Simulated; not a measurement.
# Hg4Cd2P4, PBE: a self-consistent calculation at fixed positions

Program: an electronic-structure code (development build), plane waves with its own PAW datasets. The cell is a known structure type with other elements put in, then strained and with its atoms displaced. It was generated, and needn't be a real material.

## Input

Lengths are in Å, energies in eV and positions fractional. Keys for the starting density, mixing and convergence are left out.

```yaml
crystal:
  lattice:
    - [4.306539, 0.032122, 0.027826]
    - [2.091723, -8.196451, 0.065664]
    - [-0.046727, 0.045355, -7.066625]
  atoms:
    - { symbol: Hg, position: [0.309786, 0.395042, 0.464878] }
    - { symbol: Hg, position: [0.660768, 0.593035, 0.919339] }
    - { symbol: Hg, position: [0.472833, 0.061639, 0.781961] }
    - { symbol: Hg, position: [0.551016, 0.927787, 0.278306] }
    - { symbol: Cd, position: [0.13606, 0.831258, 0.594226] }
    - { symbol: Cd, position: [0.928701, 0.202848, 0.121671] }
    - { symbol: P, position: [0.066301, 0.865416, 0.942203] }
    - { symbol: P, position: [0.938676, 0.134559, 0.44588] }
    - { symbol: P, position: [0.358802, 0.349149, 0.932672] }
    - { symbol: P, position: [0.743819, 0.657743, 0.482955] }
kpoints:
  mp_grid: { grid: [4, 3, 3], shift: [0.5, 0.5, 0.0] }
magnetization:
  spin_polarized: false
scf:
  occupations: { method: fermi_dirac }
  lower_state_search: "off"
hamiltonian:
  pseudopotentials: { kind: paw }
  xc: pbe
basis:
  ecutwfc: 420
```

## Result

- Free energy: -74781.3634 eV per cell, -7478.1363 eV per atom (its zero depends on the PAW datasets)
- Energy extrapolated to zero smearing: -74781.2695 eV per cell
- Valence electrons: 140
- k-points at the start of the run: 18
- Spin: not polarised

Electrons near each atom are the smooth valence density's integral over a sphere (radii in Å: Hg 1.40, Cd 1.40, P 1.39). The spheres may overlap, only waves up to 11 Å⁻¹ are summed, and the values aren't ionic charges.

| Atom | Electrons |
|---|---|
| Hg 1 | 18.41 |
| Hg 2 | 18.42 |
| Hg 3 | 18.52 |
| Hg 4 | 18.48 |
| Cd 5 | 18.82 |
| Cd 6 | 18.75 |
| P 7 | 4.17 |
| P 8 | 4.30 |
| P 9 | 4.20 |
| P 10 | 4.18 |

Long-wave Fourier components of the smooth valence density, as its integral over the cell times exp(-iG·r), in electrons:

| h k l | d, Å | Re | Im |
|---|---|---|---|
| 0 1 0 | 8.211 | 19.2 | -1.47 |
| 0 0 1 | 7.066 | -3.81 | 3.66 |
| 0 1 -1 | 5.390 | 11.3 | -6.41 |
| 0 1 1 | 5.322 | -15.6 | -12.3 |
| 1 0 0 | 4.181 | -15.3 | -3.61 |
| 1 1 0 | 4.150 | -6.38 | -6.74 |
| 0 2 0 | 4.106 | 5.88 | 6.85 |
| 1 0 -1 | 3.613 | -12.2 | 37.7 |
| 1 1 -1 | 3.603 | 5.95 | -31.9 |
| 1 0 1 | 3.583 | 8.72 | 22.8 |
| 0 2 -1 | 3.570 | -14.6 | -43.7 |
| 1 1 1 | 3.554 | -6.16 | -27.5 |
| 0 0 2 | 3.533 | 7.60 | 5.18 |
| 0 2 1 | 3.530 | 13.9 | -29.2 |

This state isn't known to be the ground state.
